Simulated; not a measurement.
# Cr2B2CNI, r2SCAN: a self-consistent calculation at fixed positions

Program: an electronic-structure code (development build), plane waves with its own PAW datasets. The cell is a stack of two films. It was generated, and needn't be a real material.

## Input

Lengths are in Å, energies in eV and positions fractional. Keys for the starting density, mixing and convergence are left out.

```yaml
crystal:
  lattice:
    - [4.016152, 0.03408, 0.065605]
    - [0.605301, -3.921153, -0.05338]
    - [0.098946, 0.097627, 5.980659]
  atoms:
    - { symbol: Cr, position: [0.301027, 0.799194, 0.132384], spin: 3.0 }
    - { symbol: Cr, position: [0.89678, 0.40242, 0.206971], spin: 3.0 }
    - { symbol: B, position: [0.439126, 0.249329, 0.240022] }
    - { symbol: B, position: [0.771595, 0.937619, 0.104377] }
    - { symbol: C, position: [0.401768, 0.973898, 0.6103] }
    - { symbol: "N", position: [0.591708, 0.13933, 0.511376] }
    - { symbol: I, position: [0.967256, 0.509656, 0.832405] }
kpoints:
  mp_grid: { grid: [5, 5, 3], shift: [0.0, 0.5, 0.0] }
magnetization:
  spin_polarized: true
scf:
  occupations: { method: fermi_dirac }
hamiltonian:
  pseudopotentials: { kind: paw }
  xc: r2scan
basis:
  ecutwfc: 500
```

## Result

- Free energy: -15236.3963 eV per cell, -2176.6280 eV per atom (its zero depends on the PAW datasets)
- Energy extrapolated to zero smearing: -15236.3674 eV per cell
- Valence electrons: 60
- k-points at the start of the run: 38
- Spin: collinear
- Total spin moment of the cell: about -0.1 μB

Electrons near each atom are the smooth valence density's integral over a sphere (radii in Å: Cr 1.40, B 1.15, C 1.06, N 1.02, I 1.40). The spheres may overlap, only waves up to 11 Å⁻¹ are summed, and the values aren't ionic charges. The spin moments are the program's own, from other spheres that don't overlap.

| Atom | Electrons | Spin moment, μB |
|---|---|---|
| Cr 1 | 13.90 | -2.04 |
| Cr 2 | 14.13 | 1.85 |
| B 3 | 3.18 | 0.01 |
| B 4 | 3.15 | 0.03 |
| C 5 | 4.27 | 0.01 |
| N 6 | 5.28 | -0.01 |
| I 7 | 15.28 | 0.01 |

Long-wave Fourier components of the smooth valence density, as its integral over the cell times exp(-iG·r), in electrons:

| h k l | d, Å | Re | Im |
|---|---|---|---|
| 0 0 1 | 5.976 | 14.0 | -10.1 |
| 1 0 0 | 3.972 | 10.1 | 0.36 |
| 0 1 0 | 3.925 | -10.6 | 1.20 |
| 1 0 1 | 3.366 | 8.11 | 0.54 |
| 0 1 -1 | 3.330 | -8.26 | 10.9 |
| 1 0 -1 | 3.253 | 11.7 | -6.86 |
| 0 1 1 | 3.233 | -8.80 | 4.82 |
| 1 1 0 | 3.019 | -7.98 | -11.6 |
| 0 0 2 | 2.988 | -11.6 | -10.2 |
| 1 1 1 | 2.699 | -7.55 | -18.2 |
| 1 1 -1 | 2.691 | 8.76 | 3.32 |
| 1 -1 0 | 2.609 | -28.9 | -4.27 |
| 1 -1 1 | 2.432 | -5.46 | 5.59 |
| 1 0 2 | 2.432 | -17.3 | 5.49 |

This state isn't known to be the ground state.
